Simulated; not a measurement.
# Ga2Mg2N2, PBE: a self-consistent calculation at fixed positions

Program: an electronic-structure code (development build), plane waves with its own PAW datasets. The cell is a known structure type with other elements put in, at an estimated volume. It was generated, and needn't be a real material.

## Input

Lengths are in Å, energies in eV and positions fractional. Keys for the starting density, mixing and convergence are left out.

```yaml
crystal:
  lattice:
    - [3.320971, 0.0, 0.0]
    - [0.0, 3.320971, 0.0]
    - [0.0, 0.0, 7.030783]
  atoms:
    - { symbol: Ga, position: [0.0, 0.5, 0.0839] }
    - { symbol: Ga, position: [0.5, 0.0, 0.9161] }
    - { symbol: Mg, position: [0.0, 0.5, 0.6503] }
    - { symbol: Mg, position: [0.5, 0.0, 0.3497] }
    - { symbol: "N", position: [0.0, 0.5, 0.33] }
    - { symbol: "N", position: [0.5, 0.0, 0.67] }
kpoints:
  mp_grid: { grid: [5, 5, 3], shift: [0.0, 0.0, 0.5] }
magnetization:
  spin_polarized: false
scf:
  occupations: { method: fermi_dirac }
  lower_state_search: "off"
hamiltonian:
  pseudopotentials: { kind: paw }
  xc: pbe
total_charge: -2
basis:
  ecutwfc: 420
```

## Result

- Free energy: -12161.1849 eV per cell, -2026.8642 eV per atom (its zero depends on the PAW datasets)
- Energy extrapolated to zero smearing: -12161.1684 eV per cell
- Valence electrons: 58
- k-points at the start of the run: 12
- Spin: not polarised

Electrons near each atom are the smooth valence density's integral over a sphere (radii in Å: Ga 1.40, Mg 1.40, N 1.02). The spheres may overlap, only waves up to 11 Å⁻¹ are summed, and the values aren't ionic charges.

| Atom | Electrons |
|---|---|
| Ga 1 | 13.11 |
| Ga 2 | 13.11 |
| Mg 3 | 9.30 |
| Mg 4 | 9.30 |
| N 5 | 5.10 |
| N 6 | 5.10 |

Long-wave Fourier components of the smooth valence density, as its integral over the cell times exp(-iG·r), in electrons:

| h k l | d, Å | Re | Im |
|---|---|---|---|
| 0 0 1 | 7.031 | 5.58 | 0.00 |
| 0 0 2 | 3.515 | 1.14 | 0.00 |
| 0 1 1 | 3.003 | 0.00 | 3.75 |
| 0 1 -1 | 3.003 | 0.00 | -3.75 |
| 1 0 1 | 3.003 | 0.00 | -3.75 |
| 1 0 -1 | 3.003 | 0.00 | 3.75 |
| 0 1 2 | 2.414 | 0.00 | 21.0 |
| 0 1 -2 | 2.414 | 0.00 | -21.0 |
| 1 0 2 | 2.414 | 0.00 | -21.0 |
| 1 0 -2 | 2.414 | 0.00 | 21.0 |
| 1 1 0 | 2.348 | -33.6 | 0.00 |
| 1 -1 0 | 2.348 | -33.6 | 0.00 |
| 0 0 3 | 2.344 | 17.5 | 0.00 |
| 1 1 1 | 2.227 | -3.40 | 0.00 |

This state isn't known to be the ground state.
